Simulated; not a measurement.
# Hg4As6Br2, a composed functional: a self-consistent calculation at fixed positions

Program: an electronic-structure code (development build), plane waves with its own PAW datasets. The cell is a known structure type with other elements put in, at an estimated volume. It was generated, and needn't be a real material.

## Input

Lengths are in Å, energies in eV and positions fractional. Keys for the starting density, mixing and convergence are left out.

```yaml
crystal:
  lattice:
    - [4.244715, 4.776027, 0.0]
    - [4.244715, -4.776027, 0.0]
    - [1.415886, 0.0, -7.791094]
  atoms:
    - { symbol: Hg, position: [0.147, 0.853, 0.0] }
    - { symbol: Hg, position: [0.853, 0.147, 0.5] }
    - { symbol: Hg, position: [0.651, 0.357, 0.92] }
    - { symbol: Hg, position: [0.357, 0.651, 0.42] }
    - { symbol: As, position: [0.168, 0.092, 0.685] }
    - { symbol: As, position: [0.092, 0.168, 0.185] }
    - { symbol: As, position: [0.042, 0.458, 0.995] }
    - { symbol: As, position: [0.458, 0.042, 0.495] }
    - { symbol: As, position: [0.418, 0.338, 0.21] }
    - { symbol: As, position: [0.338, 0.418, 0.71] }
    - { symbol: Br, position: [0.623, 0.875, 0.93] }
    - { symbol: Br, position: [0.875, 0.623, 0.43] }
kpoints:
  mp_grid: { grid: [3, 3, 3], shift: [0.0, 0.0, 0.0] }
magnetization:
  spin_polarized: false
scf:
  occupations: { method: fermi_dirac, width: 0.0158 }
  lower_state_search: "off"
hamiltonian:
  pseudopotentials: { kind: paw }
  xc: { exchange: r2scan, correlation: pbe }
basis:
  ecutwfc: 500
```

## Result

- Free energy: -90073.6789 eV per cell, -7506.1399 eV per atom (its zero depends on the PAW datasets)
- Energy extrapolated to zero smearing: -90073.6789 eV per cell
- Valence electrons: 184
- k-points at the start of the run: 10
- Spin: not polarised

Electrons near each atom are the smooth valence density's integral over a sphere (radii in Å: Hg 1.40, As 1.40, Br 1.40). The spheres may overlap, only waves up to 11 Å⁻¹ are summed, and the values aren't ionic charges.

| Atom | Electrons |
|---|---|
| Hg 1 | 18.56 |
| Hg 2 | 18.56 |
| Hg 3 | 18.55 |
| Hg 4 | 18.55 |
| As 5 | 14.29 |
| As 6 | 14.29 |
| As 7 | 14.10 |
| As 8 | 14.10 |
| As 9 | 14.10 |
| As 10 | 14.10 |
| Br 11 | 6.06 |
| Br 12 | 6.06 |

Long-wave Fourier components of the smooth valence density, as its integral over the cell times exp(-iG·r), in electrons:

| h k l | d, Å | Re | Im |
|---|---|---|---|
| 0 1 0 | 6.288 | -0.95 | -35.4 |
| 1 0 0 | 6.288 | -0.95 | -35.4 |
| 0 1 1 | 5.251 | -14.5 | 2.44 |
| 1 0 1 | 5.251 | 14.5 | -2.44 |
| 1 -1 0 | 4.776 | 4.66 | 0.00 |
| 0 1 -1 | 4.600 | -23.1 | -1.16 |
| 1 0 -1 | 4.600 | 23.1 | 1.16 |
| 1 1 0 | 4.176 | 28.1 | -1.61 |
| 1 -1 -1 | 4.072 | -8.93 | -33.7 |
| 1 -1 1 | 4.072 | 8.93 | -33.7 |
| 0 0 2 | 3.896 | 38.0 | 5.07 |
| 0 1 2 | 3.531 | -11.2 | 3.86 |
| 1 0 2 | 3.531 | -11.2 | 3.86 |
| 0 2 0 | 3.144 | 3.33 | 0.10 |

This state isn't known to be the ground state.
